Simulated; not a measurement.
# S4GeHgCu2, a composed functional: a self-consistent calculation at fixed positions

Program: an electronic-structure code (development build), plane waves with its own PAW datasets. The cell is strained, with displaced atoms. It was generated, and needn't be a real material.

## Input

Lengths are in Å, energies in eV and positions fractional. Keys for the starting density, mixing and convergence are left out.

```yaml
crystal:
  lattice:
    - [0.002541, 5.297534, 0.031162]
    - [5.538815, 0.002541, -0.05536]
    - [2.823857, 2.620103, -5.31764]
  atoms:
    - { symbol: S, position: [0.402447, 0.408909, 0.742328] }
    - { symbol: S, position: [0.599947, 0.122604, 0.273537] }
    - { symbol: S, position: [0.854994, 0.861931, 0.738493] }
    - { symbol: S, position: [0.145301, 0.603629, 0.263148] }
    - { symbol: Ge, position: [0.497781, 0.508713, 0.000997] }
    - { symbol: Hg, position: [0.005377, 0.991372, 0.993685] }
    - { symbol: Cu, position: [0.760485, 0.241806, 0.504466] }
    - { symbol: Cu, position: [0.261765, 0.748018, 0.490116] }
kpoints:
  mp_grid: { grid: [4, 4, 4], shift: [0.0, 0.0, 0.5] }
magnetization:
  spin_polarized: false
scf:
  occupations: { method: fermi_dirac }
  lower_state_search: "off"
hamiltonian:
  pseudopotentials: { kind: paw }
  xc: { exchange: r2scan, correlation: pbe }
basis:
  ecutwfc: 500
```

## Result

- Free energy: -35016.1838 eV per cell, -4377.0230 eV per atom (its zero depends on the PAW datasets)
- Energy extrapolated to zero smearing: -35016.1834 eV per cell
- Valence electrons: 96
- k-points at the start of the run: 32
- Spin: not polarised

Electrons near each atom are the smooth valence density's integral over a sphere (radii in Å: S 1.32, Ge 1.40, Hg 1.40, Cu 1.40). The spheres may overlap, only waves up to 11 Å⁻¹ are summed, and the values aren't ionic charges.

| Atom | Electrons |
|---|---|
| S 1 | 5.51 |
| S 2 | 5.48 |
| S 3 | 5.58 |
| S 4 | 5.57 |
| Ge 5 | 13.32 |
| Hg 6 | 18.70 |
| Cu 7 | 18.80 |
| Cu 8 | 18.88 |

Long-wave Fourier components of the smooth valence density, as its integral over the cell times exp(-iG·r), in electrons:

| h k l | d, Å | Re | Im |
|---|---|---|---|
| 0 0 1 | 5.304 | -7.22 | 0.05 |
| 0 1 1 | 4.950 | 3.98 | 1.89 |
| 0 1 0 | 4.870 | 4.17 | 2.10 |
| 1 0 0 | 4.761 | 2.73 | -0.64 |
| 1 0 1 | 4.718 | 1.71 | -0.20 |
| 1 1 1 | 3.830 | -6.28 | 1.07 |
| 1 -1 0 | 3.826 | -6.36 | 3.44 |
| 1 -1 -1 | 3.136 | 52.3 | -15.6 |
| 1 1 2 | 3.113 | 51.5 | -10.2 |
| 1 1 0 | 3.097 | 52.0 | 9.50 |
| 1 -1 1 | 3.071 | 52.1 | 8.20 |
| 0 1 2 | 3.008 | 2.09 | 1.95 |
| 1 0 -1 | 2.957 | 5.58 | -1.31 |
| 0 1 -1 | 2.954 | 1.73 | 0.97 |

This state isn't known to be the ground state.
